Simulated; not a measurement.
# Au4Eu4In4, PBE: a self-consistent calculation at fixed positions

Program: an electronic-structure code (development build), plane waves with its own PAW datasets. The cell is strained, with displaced atoms. It was generated, and needn't be a real material.

## Input

Lengths are in Å, energies in eV and positions fractional. Keys for the starting density, mixing and convergence are left out.

```yaml
crystal:
  lattice:
    - [7.648961, -0.012301, 0.173298]
    - [-0.007691, 4.79973, 0.084599]
    - [0.193285, 0.150905, 8.07805]
  atoms:
    - { symbol: Au, position: [0.265704, 0.155593, 0.370309] }
    - { symbol: Au, position: [0.213416, 0.759048, 0.914626] }
    - { symbol: Au, position: [0.790161, 0.235526, 0.113164] }
    - { symbol: Au, position: [0.695001, 0.823494, 0.62758] }
    - { symbol: Eu, position: [0.040368, 0.219473, 0.707096] }
    - { symbol: Eu, position: [0.439698, 0.77752, 0.168967] }
    - { symbol: Eu, position: [0.543026, 0.255282, 0.81554] }
    - { symbol: Eu, position: [0.968766, 0.683123, 0.334117] }
    - { symbol: In, position: [0.146403, 0.271914, 0.012923] }
    - { symbol: In, position: [0.391221, 0.741993, 0.594599] }
    - { symbol: In, position: [0.702108, 0.265764, 0.414008] }
    - { symbol: In, position: [0.864981, 0.759407, 0.948826] }
kpoints:
  mp_grid: { grid: [3, 4, 3], shift: [0.5, 0.5, 0.0] }
magnetization:
  spin_polarized: false
scf:
  occupations: { method: fermi_dirac }
  lower_state_search: "off"
hamiltonian:
  pseudopotentials: { kind: paw }
  xc: pbe
basis:
  ecutwfc: 420
```

## Result

- Free energy: -110032.2249 eV per cell, -9169.3521 eV per atom (its zero depends on the PAW datasets)
- Energy extrapolated to zero smearing: -110030.4933 eV per cell
- Valence electrons: 196
- k-points at the start of the run: 18
- Spin: not polarised

Electrons near each atom are the smooth valence density's integral over a sphere (radii in Å: Au 1.40, Eu 1.40, In 1.40). The spheres may overlap, only waves up to 11 Å⁻¹ are summed, and the values aren't ionic charges.

| Atom | Electrons |
|---|---|
| Au 1 | 17.84 |
| Au 2 | 18.12 |
| Au 3 | 17.99 |
| Au 4 | 18.06 |
| Eu 5 | 14.83 |
| Eu 6 | 14.79 |
| Eu 7 | 14.78 |
| Eu 8 | 14.75 |
| In 9 | 11.80 |
| In 10 | 11.67 |
| In 11 | 11.64 |
| In 12 | 11.61 |

Long-wave Fourier components of the smooth valence density, as its integral over the cell times exp(-iG·r), in electrons:

| h k l | d, Å | Re | Im |
|---|---|---|---|
| 0 0 1 | 8.068 | 9.05 | 2.89 |
| 1 0 0 | 7.643 | 3.85 | -0.17 |
| 1 0 1 | 5.682 | 11.5 | -11.6 |
| 1 0 -1 | 5.423 | 12.9 | -2.03 |
| 0 1 0 | 4.797 | 14.6 | 0.02 |
| 0 1 1 | 4.191 | -11.8 | 2.28 |
| 1 -1 0 | 4.071 | -13.1 | 4.50 |
| 0 1 -1 | 4.059 | 1.34 | -3.93 |
| 1 1 0 | 4.055 | 0.45 | -10.7 |
| 0 0 2 | 4.034 | 1.72 | 5.01 |
| 2 0 0 | 3.821 | -19.5 | -0.75 |
| 1 1 1 | 3.707 | 12.4 | 7.14 |
| 1 -1 -1 | 3.644 | -1.60 | -12.8 |
| 1 0 2 | 3.638 | 30.6 | 12.0 |

This state isn't known to be the ground state.
